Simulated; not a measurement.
# Dy4As4, a composed functional: a self-consistent calculation at fixed positions

Program: an electronic-structure code (development build), plane waves with its own PAW datasets. The cell is strained, with displaced atoms. It was generated, and needn't be a real material.

## Input

Lengths are in Å, energies in eV and positions fractional. Keys for the starting density, mixing and convergence are left out.

```yaml
crystal:
  lattice:
    - [-2.91913, 2.921513, 5.842322]
    - [2.921723, -2.917245, 5.841484]
    - [2.922009, 2.920961, 0.001715]
  atoms:
    - { symbol: Dy, position: [0.974764, 0.029088, 0.084756] }
    - { symbol: Dy, position: [0.021618, 0.526673, 0.496823] }
    - { symbol: Dy, position: [0.483415, 0.989445, 0.494256] }
    - { symbol: Dy, position: [0.493977, 0.494905, 0.997387] }
    - { symbol: As, position: [0.257636, 0.24537, 0.017208] }
    - { symbol: As, position: [0.259729, 0.745587, 0.48521] }
    - { symbol: As, position: [0.763407, 0.254344, 0.530745] }
    - { symbol: As, position: [0.733939, 0.788798, 0.995053] }
kpoints:
  mp_grid: { grid: [3, 3, 4], shift: [0.5, 0.5, 0.0] }
magnetization:
  spin_polarized: false
scf:
  occupations: { method: methfessel_paxton, width: 0.0477 }
  lower_state_search: "off"
hamiltonian:
  pseudopotentials: { kind: paw }
  xc: { exchange: slater, correlation: lyp }
basis:
  ecutwfc: 420
```

## Result

- Free energy: -60163.1049 eV per cell, -7520.3881 eV per atom (its zero depends on the PAW datasets)
- Energy extrapolated to zero smearing: -60163.0985 eV per cell
- Valence electrons: 140
- k-points at the start of the run: 19
- Spin: not polarised

Electrons near each atom are the smooth valence density's integral over a sphere (radii in Å: Dy 1.40, As 1.40). The spheres may overlap, only waves up to 11 Å⁻¹ are summed, and the values aren't ionic charges.

| Atom | Electrons |
|---|---|
| Dy 1 | 17.94 |
| Dy 2 | 17.87 |
| Dy 3 | 17.95 |
| Dy 4 | 17.89 |
| As 5 | 14.15 |
| As 6 | 14.24 |
| As 7 | 14.17 |
| As 8 | 14.12 |

Long-wave Fourier components of the smooth valence density, as its integral over the cell times exp(-iG·r), in electrons:

| h k l | d, Å | Re | Im |
|---|---|---|---|
| 1 0 0 | 6.745 | -2.02 | -2.21 |
| 0 1 0 | 6.743 | 2.92 | -0.06 |
| 1 1 0 | 5.842 | 1.05 | 3.24 |
| 0 0 1 | 4.132 | -1.92 | -8.11 |
| 1 -1 0 | 4.129 | -1.56 | 9.07 |
| 0 1 1 | 3.524 | 1.75 | -13.8 |
| 1 0 1 | 3.523 | -7.62 | -1.84 |
| 2 1 0 | 3.523 | 2.21 | 9.99 |
| 1 0 -1 | 3.523 | -0.25 | 11.7 |
| 1 2 0 | 3.522 | -7.19 | -13.1 |
| 0 1 -1 | 3.522 | 0.91 | 1.09 |
| 1 1 1 | 3.375 | 8.81 | -1.85 |
| 2 0 0 | 3.372 | 10.1 | 6.49 |
| 1 1 -1 | 3.372 | 8.82 | 6.28 |

This state isn't known to be the ground state.
